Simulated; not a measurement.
# BiBa2Ag2, r2SCAN: a self-consistent calculation at fixed positions

Program: an electronic-structure code (development build), plane waves with its own PAW datasets. The cell is a crystal's, with a point defect. It was generated, and needn't be a real material.

## Input

Lengths are in Å, energies in eV and positions fractional. Keys for the starting density, mixing and convergence are left out.

```yaml
crystal:
  lattice:
    - [2.544267, 4.325552, 0.058261]
    - [-2.537276, 4.321515, 0.030765]
    - [0.050773, 0.094913, 9.147953]
  atoms:
    - { symbol: Bi, position: [0.322384, 0.320757, 0.755253] }
    - { symbol: Ba, position: [0.332371, 0.327762, 0.245815] }
    - { symbol: Ba, position: [0.6559, 0.682388, 0.7532] }
    - { symbol: Ag, position: [0.986201, 0.005915, 0.003028] }
    - { symbol: Ag, position: [0.000758, 0.01048, 0.492511] }
kpoints:
  mp_grid: { grid: [4, 4, 2], shift: [0.0, 0.5, 0.0] }
magnetization:
  spin_polarized: false
scf:
  occupations: { method: fermi_dirac }
  lower_state_search: "off"
hamiltonian:
  pseudopotentials: { kind: paw }
  xc: r2scan
basis:
  ecutwfc: 500
```

## Result

- Free energy: -39546.9591 eV per cell, -7909.3918 eV per atom (its zero depends on the PAW datasets)
- Energy extrapolated to zero smearing: -39546.9255 eV per cell
- Valence electrons: 73
- k-points at the start of the run: 16
- Spin: not polarised

Electrons near each atom are the smooth valence density's integral over a sphere (radii in Å: Bi 1.40, Ba 1.40, Ag 1.40). The spheres may overlap, only waves up to 11 Å⁻¹ are summed, and the values aren't ionic charges.

| Atom | Electrons |
|---|---|
| Bi 1 | 13.09 |
| Ba 2 | 7.27 |
| Ba 3 | 7.56 |
| Ag 4 | 17.95 |
| Ag 5 | 17.94 |

Long-wave Fourier components of the smooth valence density, as its integral over the cell times exp(-iG·r), in electrons:

| h k l | d, Å | Re | Im |
|---|---|---|---|
| 0 0 1 | 9.146 | 0.88 | 12.9 |
| 0 0 2 | 4.573 | 8.53 | 1.56 |
| 1 0 0 | 4.383 | 20.5 | -8.75 |
| 0 1 0 | 4.378 | 21.5 | -11.3 |
| 1 1 0 | 4.323 | 18.4 | 8.15 |
| 1 0 1 | 3.984 | 0.20 | -4.95 |
| 0 1 1 | 3.950 | -0.17 | -5.16 |
| 0 1 -1 | 3.947 | -0.25 | 5.35 |
| 1 1 1 | 3.940 | 0.30 | -5.35 |
| 1 0 -1 | 3.923 | -0.86 | 6.97 |
| 1 1 -1 | 3.877 | -0.85 | 9.43 |
| 1 0 2 | 3.196 | 34.3 | 9.27 |
| 1 1 2 | 3.174 | 35.4 | -6.36 |
| 0 1 2 | 3.164 | 33.3 | 6.59 |

This state isn't known to be the ground state.
